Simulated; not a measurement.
# ScB12, r2SCAN: a self-consistent calculation at fixed positions

Program: an electronic-structure code (development build), plane waves with its own PAW datasets. The cell is a slab in vacuum. It was generated, and needn't be a real material.

## Input

Lengths are in Å, energies in eV and positions fractional. Keys for the starting density, mixing and convergence are left out.

```yaml
crystal:
  lattice:
    - [5.263778, 0.0, 0.0]
    - [-2.637947, -4.715874, 0.0]
    - [0.0, 0.0, 20.03031782]
  atoms:
    - { symbol: Sc, position: [0.121186, 0.900171, 0.46227582] }
    - { symbol: B, position: [0.112152, 0.581677, 0.57296332] }
    - { symbol: B, position: [0.109011, 0.238087, 0.57564328] }
    - { symbol: B, position: [0.579744, 0.466835, 0.4298427] }
    - { symbol: B, position: [0.563105, 0.778301, 0.4299403] }
    - { symbol: B, position: [0.438039, 0.893035, 0.57186996] }
    - { symbol: B, position: [0.656604, 0.991696, 0.49682943] }
    - { symbol: B, position: [0.657694, 0.322713, 0.49731452] }
    - { symbol: B, position: [0.428452, 0.227669, 0.57367616] }
    - { symbol: B, position: [0.203123, 0.439859, 0.42435672] }
    - { symbol: B, position: [0.775971, 0.555905, 0.5706697] }
    - { symbol: B, position: [0.755252, 0.881156, 0.5710816] }
    - { symbol: B, position: [0.983771, 0.330643, 0.50053361] }
kpoints:
  mp_grid: { grid: [4, 4, 1], shift: [0.0, 0.5, 0.0] }
magnetization:
  spin_polarized: false
scf:
  occupations: { method: fermi_dirac }
  lower_state_search: "off"
hamiltonian:
  pseudopotentials: { kind: paw }
  xc: r2scan
efield:
  axis: 3
  dipole_correction: true
  amplitude: -0.209
basis:
  ecutwfc: 500
```

## Result

- Free energy: -4011.2835 eV per cell, -308.5603 eV per atom (its zero depends on the PAW datasets)
- Energy extrapolated to zero smearing: -4011.2173 eV per cell
- Valence electrons: 47
- k-points at the start of the run: 8
- Spin: not polarised

Electrons near each atom are the smooth valence density's integral over a sphere (radii in Å: Sc 1.40, B 1.15). The spheres may overlap, only waves up to 11 Å⁻¹ are summed, and the values aren't ionic charges.

| Atom | Electrons |
|---|---|
| Sc 1 | 9.31 |
| B 2 | 3.10 |
| B 3 | 2.97 |
| B 4 | 2.87 |
| B 5 | 2.94 |
| B 6 | 3.16 |
| B 7 | 3.40 |
| B 8 | 3.38 |
| B 9 | 3.02 |
| B 10 | 2.63 |
| B 11 | 3.06 |
| B 12 | 3.03 |
| B 13 | 3.26 |

Long-wave Fourier components of the smooth valence density, as its integral over the cell times exp(-iG·r), in electrons:

| h k l | d, Å | Re | Im |
|---|---|---|---|
| 0 0 1 | 20.030 | -43.1 | 1.37 |
| 0 0 2 | 10.015 | 32.8 | -1.91 |
| 0 0 3 | 6.677 | -19.5 | 1.17 |
| 0 0 4 | 5.008 | 6.87 | 0.75 |
| 0 1 0 | 4.716 | 2.95 | 2.40 |
| 1 -1 0 | 4.599 | 0.21 | -3.55 |
| 1 0 0 | 4.594 | 2.24 | -2.28 |
| 0 1 1 | 4.590 | -1.80 | -2.16 |
| 0 1 -1 | 4.590 | -4.49 | -2.20 |
| 1 -1 1 | 4.482 | -0.54 | 2.31 |
| 1 -1 -1 | 4.482 | 0.59 | 4.93 |
| 1 0 1 | 4.478 | -3.56 | 1.98 |
| 1 0 -1 | 4.478 | -1.17 | 2.06 |
| 0 1 2 | 4.266 | 1.14 | 1.84 |

This state isn't known to be the ground state.
